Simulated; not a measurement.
# Os8B2Tb2, a composed functional: a self-consistent calculation at fixed positions

Program: an electronic-structure code (development build), plane waves with its own PAW datasets. The cell is a known structure type with other elements put in, then strained and with its atoms displaced. It was generated, and needn't be a real material.

## Input

Lengths are in Å, energies in eV and positions fractional. Keys for the starting density, mixing and convergence are left out.

```yaml
crystal:
  lattice:
    - [5.260506, 0.055283, -0.036386]
    - [-2.582377, 4.569647, 0.116806]
    - [-0.05008, 0.156724, 7.275181]
  atoms:
    - { symbol: Os, position: [0.330354, 0.66968, 0.991165] }
    - { symbol: Os, position: [0.662888, 0.330402, 0.001826] }
    - { symbol: B, position: [0.331199, 0.663481, 0.505277] }
    - { symbol: B, position: [0.66075, 0.337169, 0.505749] }
    - { symbol: Tb, position: [0.002017, 0.998643, 0.496423] }
    - { symbol: Tb, position: [0.993362, 0.997084, 0.998546] }
    - { symbol: Os, position: [0.50461, 0.004777, 0.278673] }
    - { symbol: Os, position: [0.497065, 0.503872, 0.281218] }
    - { symbol: Os, position: [0.993631, 0.50182, 0.283317] }
    - { symbol: Os, position: [0.005081, 0.501076, 0.716496] }
    - { symbol: Os, position: [0.501372, 0.500823, 0.719953] }
    - { symbol: Os, position: [0.505626, 0.992123, 0.721294] }
kpoints:
  mp_grid: { grid: [4, 4, 3], shift: [0.0, 0.0, 0.0] }
magnetization:
  spin_polarized: false
scf:
  occupations: { method: fermi_dirac }
hamiltonian:
  pseudopotentials: { kind: paw }
  xc: { exchange: r2scan, correlation: pbe }
basis:
  ecutwfc: 500
```

## Result

- Free energy: -111376.9488 eV per cell, -9281.4124 eV per atom (its zero depends on the PAW datasets)
- Energy extrapolated to zero smearing: -111376.7453 eV per cell
- Valence electrons: 172
- k-points at the start of the run: 26
- Spin: not polarised

Electrons near each atom are the smooth valence density's integral over a sphere (radii in Å: Os 1.40, B 1.15, Tb 1.40). The spheres may overlap, only waves up to 11 Å⁻¹ are summed, and the values aren't ionic charges.

| Atom | Electrons |
|---|---|
| Os 1 | 15.32 |
| Os 2 | 15.29 |
| B 3 | 3.35 |
| B 4 | 3.32 |
| Tb 5 | 16.91 |
| Tb 6 | 16.86 |
| Os 7 | 15.31 |
| Os 8 | 15.34 |
| Os 9 | 15.28 |
| Os 10 | 15.37 |
| Os 11 | 15.44 |
| Os 12 | 15.41 |

Long-wave Fourier components of the smooth valence density, as its integral over the cell times exp(-iG·r), in electrons:

| h k l | d, Å | Re | Im |
|---|---|---|---|
| 0 0 1 | 7.270 | 6.84 | 0.60 |
| 1 0 0 | 4.607 | -9.60 | 0.90 |
| 0 1 0 | 4.593 | -9.18 | 1.25 |
| 1 -1 0 | 4.523 | -9.56 | 0.90 |
| 0 1 1 | 3.961 | -5.34 | -0.56 |
| 1 0 1 | 3.907 | -4.70 | -0.05 |
| 1 -1 -1 | 3.900 | -3.47 | 0.66 |
| 1 0 -1 | 3.876 | -6.85 | 0.95 |
| 0 1 -1 | 3.809 | -2.68 | 0.48 |
| 1 -1 1 | 3.783 | -7.26 | -0.25 |
| 0 0 2 | 3.635 | -8.43 | 1.65 |
| 0 1 2 | 2.912 | 27.8 | 0.06 |
| 1 -1 -2 | 2.881 | 28.9 | -1.56 |
| 1 0 2 | 2.866 | 29.6 | -0.05 |

This state isn't known to be the ground state.
